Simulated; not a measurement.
# Sb2Be2Ca2, a composed functional: a self-consistent calculation at fixed positions

Program: an electronic-structure code (development build), plane waves with its own PAW datasets. The cell is a known structure type with other elements put in, at an estimated volume, with no exact symmetry. It was generated, and needn't be a real material.

## Input

Lengths are in Å, energies in eV and positions fractional. Keys for the starting density, mixing and convergence are left out.

```yaml
crystal:
  lattice:
    - [4.33975085, -0.09631968, 0.03382379]
    - [-2.25329035, 3.78554571, -0.02149706]
    - [0.07606993, -0.01190861, 9.95641024]
  atoms:
    - { symbol: Sb, position: [0.243563, 0.633099, 0.258166] }
    - { symbol: Sb, position: [0.717693, 0.37489, 0.732861] }
    - { symbol: Be, position: [0.246033, 0.619954, 0.713375] }
    - { symbol: Be, position: [0.673188, 0.2831, 0.254378] }
    - { symbol: Ca, position: [0.01292, 0.05328, 0.02518] }
    - { symbol: Ca, position: [0.049645, 0.065225, 0.483563] }
kpoints:
  mp_grid: { grid: [5, 5, 2], shift: [0.5, 0.0, 0.5] }
magnetization:
  spin_polarized: false
scf:
  occupations: { method: fermi_dirac, width: 0.034 }
  lower_state_search: "off"
hamiltonian:
  pseudopotentials: { kind: paw }
  xc:
    exchange: { pbe: { weight: 1.0, kappa: 0.559, mu: 0.2156 } }
    correlation: { pbe: { weight: 1.0, beta: 0.0887 } }
basis:
  ecutwfc: 420
```

## Result

- Free energy: -16735.3931 eV per cell, -2789.2322 eV per atom (its zero depends on the PAW datasets)
- Energy extrapolated to zero smearing: -16735.3839 eV per cell
- Valence electrons: 54
- k-points at the start of the run: 25
- Spin: not polarised

Electrons near each atom are the smooth valence density's integral over a sphere (radii in Å: Sb 1.40, Be 1.31, Ca 1.40). The spheres may overlap, only waves up to 11 Å⁻¹ are summed, and the values aren't ionic charges.

| Atom | Electrons |
|---|---|
| Sb 1 | 13.31 |
| Sb 2 | 13.30 |
| Be 3 | 2.05 |
| Be 4 | 1.93 |
| Ca 5 | 8.32 |
| Ca 6 | 8.38 |

Long-wave Fourier components of the smooth valence density, as its integral over the cell times exp(-iG·r), in electrons:

| h k l | d, Å | Re | Im |
|---|---|---|---|
| 0 0 1 | 9.956 | -2.80 | -2.52 |
| 0 0 2 | 4.978 | -11.5 | -2.70 |
| 1 -1 0 | 3.825 | -2.47 | 0.27 |
| 0 1 0 | 3.735 | -3.17 | -4.72 |
| 1 0 0 | 3.680 | 10.6 | -2.80 |
| 1 -1 1 | 3.588 | 15.1 | 2.05 |
| 1 -1 -1 | 3.553 | -13.2 | 0.71 |
| 0 1 -1 | 3.499 | -11.2 | 2.93 |
| 0 1 1 | 3.494 | 13.9 | -1.52 |
| 1 0 1 | 3.465 | -18.0 | -2.50 |
| 1 0 -1 | 3.438 | 18.7 | 4.60 |
| 0 0 3 | 3.318 | 4.59 | -4.19 |
| 1 -1 2 | 3.054 | 21.6 | 3.48 |
| 1 -1 -2 | 3.012 | 24.6 | 3.51 |

This state isn't known to be the ground state.
